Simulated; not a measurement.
# Pb7, a composed functional: a self-consistent calculation at fixed positions

Program: an electronic-structure code (development build), plane waves with its own PAW datasets. The cell is a crystal's, with a point defect. It was generated, and needn't be a real material.

## Input

Lengths are in Å, energies in eV and positions fractional. Keys for the starting density, mixing and convergence are left out.

```yaml
crystal:
  lattice:
    - [-1.951258, 1.954939, 5.942687]
    - [5.932599, -1.914066, 1.993547]
    - [2.028228, 5.896671, 1.995934]
  atoms:
    - { symbol: Pb, position: [0.029651, 0.986492, 0.014043] }
    - { symbol: Pb, position: [0.541758, 0.054471, 0.476193] }
    - { symbol: Pb, position: [0.253027, 0.448551, 0.744955] }
    - { symbol: Pb, position: [0.126678, 0.30649, 0.378344] }
    - { symbol: Pb, position: [0.59921, 0.24114, 0.879519] }
    - { symbol: Pb, position: [0.336805, 0.719682, 0.214488] }
    - { symbol: Pb, position: [0.874983, 0.674538, 0.617054] }
kpoints:
  mp_grid: { grid: [3, 3, 3], shift: [0.5, 0.0, 0.5] }
magnetization:
  spin_polarized: false
scf:
  occupations: { method: fermi_dirac }
  lower_state_search: "off"
hamiltonian:
  pseudopotentials: { kind: paw }
  xc: { exchange: slater, correlation: lyp }
basis:
  ecutwfc: 420
```

## Result

- Free energy: -80427.0045 eV per cell, -11489.5721 eV per atom (its zero depends on the PAW datasets)
- Energy extrapolated to zero smearing: -80426.9251 eV per cell
- Valence electrons: 98
- k-points at the start of the run: 14
- Spin: not polarised

Electrons near each atom are the smooth valence density's integral over a sphere (radii in Å: Pb 1.40). The spheres may overlap, only waves up to 11 Å⁻¹ are summed, and the values aren't ionic charges.

| Atom | Electrons |
|---|---|
| Pb 1 | 11.92 |
| Pb 2 | 11.92 |
| Pb 3 | 11.99 |
| Pb 4 | 12.07 |
| Pb 5 | 11.98 |
| Pb 6 | 12.04 |
| Pb 7 | 11.99 |

Long-wave Fourier components of the smooth valence density, as its integral over the cell times exp(-iG·r), in electrons:

| h k l | d, Å | Re | Im |
|---|---|---|---|
| 0 1 0 | 6.434 | 0.62 | -7.53 |
| 1 0 0 | 5.779 | 0.86 | -13.9 |
| 0 0 1 | 5.757 | -6.20 | 5.18 |
| 1 0 1 | 5.582 | -11.2 | -2.32 |
| 0 1 1 | 4.693 | 14.1 | -11.3 |
| 1 -1 0 | 4.654 | -3.48 | 4.61 |
| 1 1 1 | 4.253 | 14.7 | -8.98 |
| 1 -1 1 | 4.180 | 22.1 | 0.18 |
| 1 1 0 | 4.014 | -4.94 | 17.3 |
| 0 1 -1 | 3.976 | 0.05 | 9.07 |
| 1 0 -1 | 3.368 | 11.4 | -1.25 |
| 2 0 1 | 3.263 | 2.06 | -7.29 |
| 1 0 2 | 3.252 | 7.12 | 6.94 |
| 1 -1 -1 | 3.237 | -5.66 | -9.50 |

This state isn't known to be the ground state.
